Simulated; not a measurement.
# Gd2PtSi4Al6, PBE: a self-consistent calculation at fixed positions

Program: an electronic-structure code (development build), plane waves with its own PAW datasets. The cell is disordered. It was generated, and needn't be a real material.

## Input

Lengths are in Å, energies in eV and positions fractional. Keys for the starting density, mixing and convergence are left out.

```yaml
crystal:
  lattice:
    - [5.359161, -1.040451, -0.255149]
    - [-0.067039, 5.904537, 0.95689]
    - [0.237097, 0.085149, 8.386942]
  atoms:
    - { symbol: Gd, position: [0.180028, 0.922158, 0.888566] }
    - { symbol: Gd, position: [0.509842, 0.603773, 0.298744] }
    - { symbol: Pt, position: [0.382039, 0.464382, 0.932852] }
    - { symbol: Si, position: [0.035619, 0.506674, 0.680767] }
    - { symbol: Si, position: [0.448844, 0.774096, 0.627439] }
    - { symbol: Si, position: [0.855014, 0.451287, 0.954565] }
    - { symbol: Si, position: [0.567909, 0.40131, 0.661271] }
    - { symbol: Al, position: [0.810195, 0.047975, 0.106337] }
    - { symbol: Al, position: [0.170728, 0.218892, 0.530524] }
    - { symbol: Al, position: [0.959427, 0.382154, 0.265809] }
    - { symbol: Al, position: [0.109388, 0.827037, 0.426222] }
    - { symbol: Al, position: [0.384504, 0.126288, 0.186883] }
    - { symbol: Al, position: [0.707735, 0.050003, 0.789683] }
kpoints:
  mp_grid: { grid: [4, 3, 2], shift: [0.0, 0.5, 0.0] }
magnetization:
  spin_polarized: false
scf:
  occupations: { method: fermi_dirac }
  lower_state_search: "off"
hamiltonian:
  pseudopotentials: { kind: paw }
  xc: pbe
basis:
  ecutwfc: 420
```

## Result

- Free energy: -36941.3846 eV per cell, -2841.6450 eV per atom (its zero depends on the PAW datasets)
- Energy extrapolated to zero smearing: -36940.5034 eV per cell
- Valence electrons: 88
- k-points at the start of the run: 14
- Spin: not polarised

Electrons near each atom are the smooth valence density's integral over a sphere (radii in Å: Gd 1.40, Pt 1.40, Si 1.40, Al 1.40). The spheres may overlap, only waves up to 11 Å⁻¹ are summed, and the values aren't ionic charges.

| Atom | Electrons |
|---|---|
| Gd 1 | 15.93 |
| Gd 2 | 15.90 |
| Pt 3 | 16.93 |
| Si 4 | 3.43 |
| Si 5 | 3.40 |
| Si 6 | 3.34 |
| Si 7 | 3.46 |
| Al 8 | 2.19 |
| Al 9 | 2.16 |
| Al 10 | 2.02 |
| Al 11 | 2.08 |
| Al 12 | 2.04 |
| Al 13 | 2.17 |

Long-wave Fourier components of the smooth valence density, as its integral over the cell times exp(-iG·r), in electrons:

| h k l | d, Å | Re | Im |
|---|---|---|---|
| 0 0 1 | 8.268 | 19.2 | 6.66 |
| 0 1 0 | 5.769 | -16.3 | 9.18 |
| 1 0 0 | 5.347 | -17.6 | -21.0 |
| 0 1 1 | 5.158 | 4.54 | 6.28 |
| 1 0 1 | 4.520 | 11.3 | -3.28 |
| 1 0 -1 | 4.460 | -11.0 | -23.5 |
| 1 -1 0 | 4.399 | 18.0 | 1.08 |
| 0 1 -1 | 4.396 | -3.23 | -11.3 |
| 0 0 2 | 4.134 | -0.85 | 25.6 |
| 1 -1 -1 | 4.087 | -5.94 | 1.00 |
| 1 -1 1 | 3.708 | 16.3 | -12.6 |
| 0 1 2 | 3.667 | -6.39 | -9.73 |
| 1 1 0 | 3.572 | 24.9 | -6.36 |
| 1 1 1 | 3.425 | 3.27 | 7.30 |

This state isn't known to be the ground state.
